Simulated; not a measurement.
# Au8Al2C6, PBEsol: a self-consistent calculation at fixed positions

Program: an electronic-structure code (development build), plane waves with its own PAW datasets. The cell is a known structure type with other elements put in, at an estimated volume, with no exact symmetry. It was generated, and needn't be a real material.

## Input

Lengths are in Å, energies in eV and positions fractional. Keys for the starting density, mixing and convergence are left out.

```yaml
crystal:
  lattice:
    - [1.58575199, 2.7372802, -0.01987632]
    - [-1.57541806, 2.73131321, -0.02018975]
    - [0.00242652, -0.17920134, 24.06846214]
  atoms:
    - { symbol: Au, position: [0.280706, 0.327103, 0.048673] }
    - { symbol: Au, position: [0.686578, 0.787489, 0.539565] }
    - { symbol: Au, position: [0.431785, 0.260467, 0.439512] }
    - { symbol: Au, position: [0.597743, 0.751093, 0.949265] }
    - { symbol: Au, position: [0.005871, 0.026348, 0.147432] }
    - { symbol: Au, position: [0.988327, 0.964824, 0.660606] }
    - { symbol: Au, position: [0.030668, 0.972044, 0.341808] }
    - { symbol: Au, position: [0.109835, 0.917692, 0.83357] }
    - { symbol: Al, position: [0.264891, 0.409273, 0.250044] }
    - { symbol: Al, position: [0.604972, 0.663016, 0.754724] }
    - { symbol: C, position: [0.648192, 0.615897, 0.109776] }
    - { symbol: C, position: [0.374533, 0.335464, 0.610084] }
    - { symbol: C, position: [0.662897, 0.702999, 0.388] }
    - { symbol: C, position: [0.394832, 0.348584, 0.892928] }
    - { symbol: C, position: [0.048082, 0.008394, 0.999039] }
    - { symbol: C, position: [0.977713, 0.090223, 0.500468] }
kpoints:
  mp_grid: { grid: [7, 7, 1], shift: [0.5, 0.5, 0.5] }
magnetization:
  spin_polarized: false
scf:
  occupations: { method: fermi_dirac }
  lower_state_search: "off"
hamiltonian:
  pseudopotentials: { kind: paw }
  xc: pbesol
basis:
  ecutwfc: 420
```

## Result

- Free energy: -106557.5983 eV per cell, -6659.8499 eV per atom (its zero depends on the PAW datasets)
- Energy extrapolated to zero smearing: -106557.4746 eV per cell
- Valence electrons: 182
- k-points at the start of the run: 25
- Spin: not polarised

Electrons near each atom are the smooth valence density's integral over a sphere (radii in Å: Au 1.40, Al 1.40, C 1.06). The spheres may overlap, only waves up to 11 Å⁻¹ are summed, and the values aren't ionic charges.

| Atom | Electrons |
|---|---|
| Au 1 | 18.38 |
| Au 2 | 18.42 |
| Au 3 | 18.37 |
| Au 4 | 18.38 |
| Au 5 | 18.42 |
| Au 6 | 18.06 |
| Au 7 | 18.23 |
| Au 8 | 18.10 |
| Al 9 | 1.85 |
| Al 10 | 2.15 |
| C 11 | 4.03 |
| C 12 | 3.59 |
| C 13 | 3.95 |
| C 14 | 3.64 |
| C 15 | 4.02 |
| C 16 | 3.99 |

Long-wave Fourier components of the smooth valence density, as its integral over the cell times exp(-iG·r), in electrons:

| h k l | d, Å | Re | Im |
|---|---|---|---|
| 0 0 1 | 24.067 | 0.72 | -0.78 |
| 0 0 2 | 12.033 | 34.8 | 2.99 |
| 0 0 3 | 8.022 | 1.49 | -10.3 |
| 0 0 4 | 6.017 | -25.6 | -2.07 |
| 0 0 5 | 4.813 | -2.19 | 2.81 |
| 0 0 6 | 4.011 | 33.0 | 4.74 |
| 0 0 7 | 3.438 | -2.08 | 15.8 |
| 0 0 8 | 3.008 | -27.5 | -10.7 |
| 1 0 0 | 2.741 | 14.0 | -7.11 |
| 1 1 0 | 2.734 | 14.5 | 3.91 |
| 0 1 0 | 2.732 | 36.7 | 7.54 |
| 1 0 -1 | 2.726 | 3.98 | -12.0 |
| 1 0 1 | 2.721 | -0.90 | -14.6 |
| 1 1 -1 | 2.721 | -0.15 | -13.9 |

This state isn't known to be the ground state.
